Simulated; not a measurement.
# Ta3F9, PBE: a self-consistent calculation at fixed positions

Program: an electronic-structure code (development build), plane waves with its own PAW datasets. The cell is a slab in vacuum. It was generated, and needn't be a real material.

## Input

Lengths are in Å, energies in eV and positions fractional. Keys for the starting density, mixing and convergence are left out.

```yaml
crystal:
  lattice:
    - [4.022924, 0.0, 0.0]
    - [0.045793, 3.944549, 0.0]
    - [0.0, 0.0, 26.90955798]
  atoms:
    - { symbol: Ta, position: [0.986931, 0.966969, 0.39386456] }
    - { symbol: Ta, position: [0.965413, 0.909186, 0.54251955] }
    - { symbol: Ta, position: [0.92752, 0.854952, 0.67702198] }
    - { symbol: F, position: [0.961964, 0.431879, 0.39252028] }
    - { symbol: F, position: [0.995514, 0.37157, 0.53726198] }
    - { symbol: F, position: [0.986932, 0.343202, 0.68341149] }
    - { symbol: F, position: [0.016615, 0.996713, 0.3158729] }
    - { symbol: F, position: [0.965366, 0.938545, 0.46589809] }
    - { symbol: F, position: [0.970706, 0.837657, 0.61390017] }
    - { symbol: F, position: [0.506166, 0.973936, 0.39762821] }
    - { symbol: F, position: [0.47408, 0.898482, 0.53691337] }
    - { symbol: F, position: [0.460077, 0.842524, 0.68412711] }
kpoints:
  mp_grid: { grid: [5, 5, 1], shift: [0.0, 0.5, 0.0] }
magnetization:
  spin_polarized: false
scf:
  occupations: { method: fermi_dirac }
  lower_state_search: "off"
hamiltonian:
  pseudopotentials: { kind: paw }
  xc: pbe
efield:
  axis: 3
  dipole_correction: true
basis:
  ecutwfc: 420
```

## Result

- Free energy: -37070.6775 eV per cell, -3089.2231 eV per atom (its zero depends on the PAW datasets)
- Energy extrapolated to zero smearing: -37070.5084 eV per cell
- Valence electrons: 102
- k-points at the start of the run: 13
- Spin: not polarised

Electrons near each atom are the smooth valence density's integral over a sphere (radii in Å: Ta 1.40, F 0.96). The spheres may overlap, only waves up to 11 Å⁻¹ are summed, and the values aren't ionic charges.

| Atom | Electrons |
|---|---|
| Ta 1 | 11.85 |
| Ta 2 | 12.03 |
| Ta 3 | 12.40 |
| F 4 | 6.84 |
| F 5 | 6.84 |
| F 6 | 6.80 |
| F 7 | 6.61 |
| F 8 | 6.81 |
| F 9 | 6.99 |
| F 10 | 6.79 |
| F 11 | 6.79 |
| F 12 | 6.80 |

Long-wave Fourier components of the smooth valence density, as its integral over the cell times exp(-iG·r), in electrons:

| h k l | d, Å | Re | Im |
|---|---|---|---|
| 0 0 1 | 26.910 | -73.3 | 11.1 |
| 0 0 2 | 13.455 | 15.0 | -6.09 |
| 0 0 3 | 8.970 | 20.8 | -8.53 |
| 0 0 4 | 6.727 | -14.6 | 11.3 |
| 0 0 5 | 5.382 | -6.93 | 7.29 |
| 0 0 6 | 4.485 | 10.1 | -32.7 |
| 1 0 0 | 4.023 | 42.5 | 7.84 |
| 1 0 1 | 3.978 | -32.7 | -4.94 |
| 1 0 -1 | 3.978 | -28.3 | -6.91 |
| 0 1 0 | 3.945 | 36.4 | 18.1 |
| 0 1 1 | 3.903 | -36.5 | -16.1 |
| 0 1 -1 | 3.903 | -17.2 | -9.47 |
| 1 0 2 | 3.854 | 7.46 | 0.38 |
| 1 0 -2 | 3.854 | 4.56 | 2.95 |

This state isn't known to be the ground state.
